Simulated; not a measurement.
# O8Li4Cr4C, r2SCAN: a self-consistent calculation at fixed positions

Program: an electronic-structure code (development build), plane waves with its own PAW datasets. The cell is a crystal's, with a point defect. It was generated, and needn't be a real material.

## Input

Lengths are in Å, energies in eV and positions fractional. Keys for the starting density, mixing and convergence are left out.

```yaml
crystal:
  lattice:
    - [4.546103, 2.627239, 0.022353]
    - [-3.019435, 5.234904, 0.015726]
    - [0.009188, -1.724604, 4.96351]
  atoms:
    - { symbol: O, position: [0.1405, 0.177624, 0.721911] }
    - { symbol: O, position: [0.137573, 0.694899, 0.73346] }
    - { symbol: O, position: [0.614968, 0.414314, 0.698607] }
    - { symbol: O, position: [0.647104, 0.935379, 0.717703] }
    - { symbol: O, position: [0.386944, 0.080689, 0.276293] }
    - { symbol: O, position: [0.385584, 0.571919, 0.287849] }
    - { symbol: O, position: [0.831942, 0.30869, 0.242722] }
    - { symbol: O, position: [0.849677, 0.822092, 0.290045] }
    - { symbol: Li, position: [0.998965, 0.999913, 0.009153] }
    - { symbol: Li, position: [0.987308, 0.520351, 0.008645] }
    - { symbol: Li, position: [0.518739, 0.238923, 0.978701] }
    - { symbol: Li, position: [0.498094, 0.752327, 0.005696] }
    - { symbol: Cr, position: [0.270019, 0.386751, 0.506174] }
    - { symbol: Cr, position: [0.24792, 0.891132, 0.502082] }
    - { symbol: Cr, position: [0.75128, 0.111334, 0.511581] }
    - { symbol: Cr, position: [0.759705, 0.619893, 0.477566] }
    - { symbol: C, position: [0.820885, 0.245207, 0.937907] }
kpoints:
  mp_grid: { grid: [4, 3, 4], shift: [0.0, 0.0, 0.0] }
magnetization:
  spin_polarized: false
scf:
  occupations: { method: fermi_dirac }
  lower_state_search: "off"
hamiltonian:
  pseudopotentials: { kind: paw }
  xc: r2scan
basis:
  ecutwfc: 500
```

## Result

- Free energy: -19148.5368 eV per cell, -1126.3845 eV per atom (its zero depends on the PAW datasets)
- Energy extrapolated to zero smearing: -19148.2171 eV per cell
- Valence electrons: 120
- k-points at the start of the run: 26
- Spin: not polarised

Electrons near each atom are the smooth valence density's integral over a sphere (radii in Å: O 0.95, Li 1.40, Cr 1.40, C 1.06). The spheres may overlap, only waves up to 11 Å⁻¹ are summed, and the values aren't ionic charges.

| Atom | Electrons |
|---|---|
| O 1 | 5.69 |
| O 2 | 5.68 |
| O 3 | 5.72 |
| O 4 | 5.72 |
| O 5 | 5.69 |
| O 6 | 5.71 |
| O 7 | 5.77 |
| O 8 | 5.77 |
| Li 9 | 3.37 |
| Li 10 | 3.38 |
| Li 11 | 4.05 |
| Li 12 | 2.92 |
| Cr 13 | 13.79 |
| Cr 14 | 13.66 |
| Cr 15 | 14.24 |
| Cr 16 | 13.89 |
| C 17 | 3.90 |

Long-wave Fourier components of the smooth valence density, as its integral over the cell times exp(-iG·r), in electrons:

| h k l | d, Å | Re | Im |
|---|---|---|---|
| 0 1 0 | 5.790 | 2.20 | -3.67 |
| 1 0 0 | 5.179 | -1.89 | 4.97 |
| 0 0 1 | 4.971 | -42.0 | 1.02 |
| 0 1 -1 | 4.454 | -3.56 | -5.76 |
| 1 -1 0 | 3.952 | -0.87 | -1.10 |
| 1 0 -1 | 3.925 | 0.86 | 0.48 |
| 1 1 0 | 3.774 | 4.45 | 2.77 |
| 1 1 -1 | 3.582 | 4.32 | -6.20 |
| 0 1 1 | 3.330 | 2.33 | -0.97 |
| 1 0 1 | 3.322 | 5.66 | 4.12 |
| 1 -1 1 | 3.204 | -7.46 | 0.35 |
| 1 -1 -1 | 2.994 | -3.58 | 3.76 |
| 0 2 0 | 2.895 | 1.24 | -1.00 |
| 0 2 -1 | 2.887 | -5.90 | 0.43 |

This state isn't known to be the ground state.
